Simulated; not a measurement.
# Ru3Zr3Si3, PBE: a self-consistent calculation at fixed positions

Program: an electronic-structure code (development build), plane waves with its own PAW datasets. The cell matches entry 1527597 of the Crystallography Open Database, at 1.043 times its volume per atom.

## Input

Lengths are in Å, energies in eV and positions fractional. Keys for the starting density, mixing and convergence are left out.

```yaml
crystal:
  lattice:
    - [3.388725, 5.869443, 0.0]
    - [-3.388725, 5.869443, 0.0]
    - [0.0, 0.0, 3.723146]
  atoms:
    - { symbol: Ru, position: [0.248, 0.752, 0.0] }
    - { symbol: Ru, position: [0.752, 0.0, 0.0] }
    - { symbol: Ru, position: [0.0, 0.248, 0.0] }
    - { symbol: Zr, position: [0.58, 0.42, 0.5] }
    - { symbol: Zr, position: [0.42, 0.0, 0.5] }
    - { symbol: Zr, position: [0.0, 0.58, 0.5] }
    - { symbol: Si, position: [0.0, 0.0, 0.5] }
    - { symbol: Si, position: [0.3333, 0.3334, 0.0] }
    - { symbol: Si, position: [0.6667, 0.6666, 0.0] }
kpoints:
  mp_grid: { grid: [3, 3, 5], shift: [0.0, 0.0, 0.5] }
magnetization:
  spin_polarized: false
scf:
  occupations: { method: fermi_dirac }
  lower_state_search: "off"
hamiltonian:
  pseudopotentials: { kind: paw }
  xc: pbe
basis:
  ecutwfc: 420
```

## Result

- Free energy: -32103.4690 eV per cell, -3567.0521 eV per atom (its zero depends on the PAW datasets)
- Energy extrapolated to zero smearing: -32103.3955 eV per cell
- Valence electrons: 96
- k-points at the start of the run: 12
- Spin: not polarised

Electrons near each atom are the smooth valence density's integral over a sphere (radii in Å: Ru 1.40, Zr 1.40, Si 1.40). The spheres may overlap, only waves up to 11 Å⁻¹ are summed, and the values aren't ionic charges.

| Atom | Electrons |
|---|---|
| Ru 1 | 15.24 |
| Ru 2 | 15.24 |
| Ru 3 | 15.24 |
| Zr 4 | 10.07 |
| Zr 5 | 10.06 |
| Zr 6 | 10.07 |
| Si 7 | 3.86 |
| Si 8 | 3.75 |
| Si 9 | 3.75 |

Long-wave Fourier components of the smooth valence density, as its integral over the cell times exp(-iG·r), in electrons:

| h k l | d, Å | Re | Im |
|---|---|---|---|
| 0 1 0 | 5.869 | 6.90 | 0.00 |
| 1 0 0 | 5.869 | 6.91 | 0.00 |
| 1 1 0 | 5.869 | 6.91 | 0.00 |
| 0 0 1 | 3.723 | 14.0 | 0.00 |
| 1 -1 0 | 3.389 | -14.2 | 9.01 |
| 1 2 0 | 3.389 | -14.2 | 9.01 |
| 2 1 0 | 3.389 | -14.2 | -9.01 |
| 0 1 1 | 3.144 | 12.5 | 0.00 |
| 0 1 -1 | 3.144 | 12.5 | 0.00 |
| 1 0 1 | 3.144 | 12.5 | 0.00 |
| 1 0 -1 | 3.144 | 12.5 | 0.00 |
| 1 1 1 | 3.144 | 12.5 | 0.00 |
| 1 1 -1 | 3.144 | 12.5 | 0.00 |
| 0 2 0 | 2.935 | 2.34 | 0.00 |

This state isn't known to be the ground state.
